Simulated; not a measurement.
# TbTl3Si2, HSE06: a self-consistent calculation at fixed positions

Program: an electronic-structure code (development build), plane waves with its own PAW datasets. The cell is a known structure type with other elements put in, at an estimated volume. It was generated, and needn't be a real material.

## Input

Lengths are in Å, energies in eV and positions fractional. Keys for the starting density, mixing and convergence are left out.

```yaml
crystal:
  lattice:
    - [6.731084, 0.0, 0.0]
    - [-3.365542, 5.829291, 0.0]
    - [0.0, 0.0, 3.687091]
  atoms:
    - { symbol: Tb, position: [0.0, 0.0, 0.0] }
    - { symbol: Tl, position: [0.5, 0.0, 0.5] }
    - { symbol: Tl, position: [0.5, 0.5, 0.5] }
    - { symbol: Tl, position: [0.0, 0.5, 0.5] }
    - { symbol: Si, position: [0.3333, 0.6667, 0.0] }
    - { symbol: Si, position: [0.6666, 0.3333, 0.0] }
kpoints:
  mp_grid: { grid: [2, 2, 3], shift: [0, 0, 0] }
magnetization:
  spin_polarized: false
scf:
  occupations: { method: fermi_dirac }
hamiltonian:
  pseudopotentials: { kind: paw }
  xc: hse06
basis:
  ecutwfc: 420
```

## Result

The hybrid ran on the mesh above. Its free energy and density were then corrected to a 3×3×5 mesh, by adding the change that a PBE run showed between the two meshes.

- Free energy: -45550.3372 eV per cell, -7591.7229 eV per atom (its zero depends on the PAW datasets)
- Valence electrons: 66
- Spin: not polarised

Electrons near each atom are the smooth valence density's integral over a sphere (radii in Å: Tb 1.40, Tl 1.40, Si 1.40). The spheres may overlap, only waves up to 11 Å⁻¹ are summed, and the values aren't ionic charges.

| Atom | Electrons |
|---|---|
| Tb 1 | 16.57 |
| Tl 2 | 11.49 |
| Tl 3 | 11.49 |
| Tl 4 | 11.49 |
| Si 5 | 3.36 |
| Si 6 | 3.36 |

Long-wave Fourier components of the smooth valence density, as its integral over the cell times exp(-iG·r), in electrons:

| h k l | d, Å | Re | Im |
|---|---|---|---|
| 0 1 0 | 5.829 | 2.42 | 0.00 |
| 1 0 0 | 5.829 | 2.42 | 0.00 |
| 1 -1 0 | 5.829 | 2.42 | 0.00 |
| 0 0 1 | 3.687 | -8.70 | 0.00 |
| 1 1 0 | 3.365 | 7.58 | 0.00 |
| 1 -2 0 | 3.365 | 7.58 | 0.00 |
| 2 -1 0 | 3.365 | 7.58 | 0.00 |
| 0 1 1 | 3.116 | 17.7 | 0.00 |
| 0 1 -1 | 3.116 | 17.7 | 0.00 |
| 1 0 1 | 3.116 | 17.7 | 0.00 |
| 1 0 -1 | 3.116 | 17.7 | 0.00 |
| 1 -1 1 | 3.116 | 17.7 | 0.00 |
| 1 -1 -1 | 3.116 | 17.7 | 0.00 |
| 0 2 0 | 2.915 | 30.5 | 0.00 |

A later search on this cell and these settings reached a state 21 meV per atom lower, so the state above isn't the ground state.
